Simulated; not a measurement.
# NiO2H2, a composed functional: a self-consistent calculation at fixed positions

Program: an electronic-structure code (development build), plane waves with its own PAW datasets. The cell matches entry 1548811 of the Crystallography Open Database, at 1.010 times its volume per atom.

## Input

Lengths are in Å, energies in eV and positions fractional. Keys for the starting density, mixing and convergence are left out.

```yaml
crystal:
  lattice:
    - [3.13767507, 0.0, 0.0]
    - [-1.56883754, 2.71730809, 0.0]
    - [0.0, 0.0, 4.62201976]
  atoms:
    - { symbol: Ni, position: [0.0, 0.0, 0.0], spin: 2.0 }
    - { symbol: O, position: [0.3333, 0.6667, 0.2153] }
    - { symbol: O, position: [0.6667, 0.3333, 0.7847] }
    - { symbol: H, position: [0.3333, 0.6667, 0.4537] }
    - { symbol: H, position: [0.6667, 0.3333, 0.5463] }
kpoints:
  mp_grid: { grid: [4, 4, 2], shift: [0, 0, 0] }
magnetization:
  spin_polarized: true
scf:
  occupations: { method: fermi_dirac }
hamiltonian:
  pseudopotentials: { kind: paw }
  xc: { preset: r2scan0, exx: 0.33 }
basis:
  ecutwfc: 500
```

## Result

The hybrid ran on the mesh above. Its free energy and density were then corrected to a 7×7×4 mesh, by adding the change that an r2SCAN run showed between the two meshes.

- Free energy: -7010.9655 eV per cell, -1402.1931 eV per atom (its zero depends on the PAW datasets)
- Valence electrons: 32
- k-points at the start of the run: 14
- Spin: collinear
- Total spin moment of the cell: about 2.0 μB

Electrons near each atom are the smooth valence density's integral over a sphere (radii in Å: Ni 1.38, O 0.95, H 0.66). The spheres may overlap, only waves up to 11 Å⁻¹ are summed, and the values aren't ionic charges. The spin moments are the program's own, from other spheres that don't overlap.

| Atom | Electrons | Spin moment, μB |
|---|---|---|
| Ni 1 | 17.60 | 1.78 |
| O 2 | 5.82 | 0.06 |
| O 3 | 5.82 | 0.06 |
| H 4 | 0.77 | 0.00 |
| H 5 | 0.77 | 0.00 |

Long-wave Fourier components of the smooth valence density, as its integral over the cell times exp(-iG·r), in electrons:

| h k l | d, Å | Re | Im |
|---|---|---|---|
| 0 0 1 | 4.622 | 16.6 | 0.00 |
| 0 1 0 | 2.717 | 8.18 | 0.00 |
| 1 0 0 | 2.717 | 8.18 | 0.00 |
| 1 -1 0 | 2.717 | 8.17 | 0.00 |
| 0 1 1 | 2.342 | 17.8 | 0.00 |
| 0 1 -1 | 2.342 | 4.92 | 0.00 |
| 1 0 1 | 2.342 | 4.92 | 0.00 |
| 1 0 -1 | 2.342 | 17.8 | 0.00 |
| 1 -1 1 | 2.342 | 17.8 | 0.00 |
| 1 -1 -1 | 2.342 | 4.92 | 0.00 |
| 0 0 2 | 2.311 | 5.54 | 0.00 |
| 0 1 2 | 1.760 | 13.0 | 0.00 |
| 0 1 -2 | 1.760 | 9.96 | 0.00 |
| 1 0 2 | 1.760 | 9.96 | 0.00 |

This state isn't known to be the ground state.
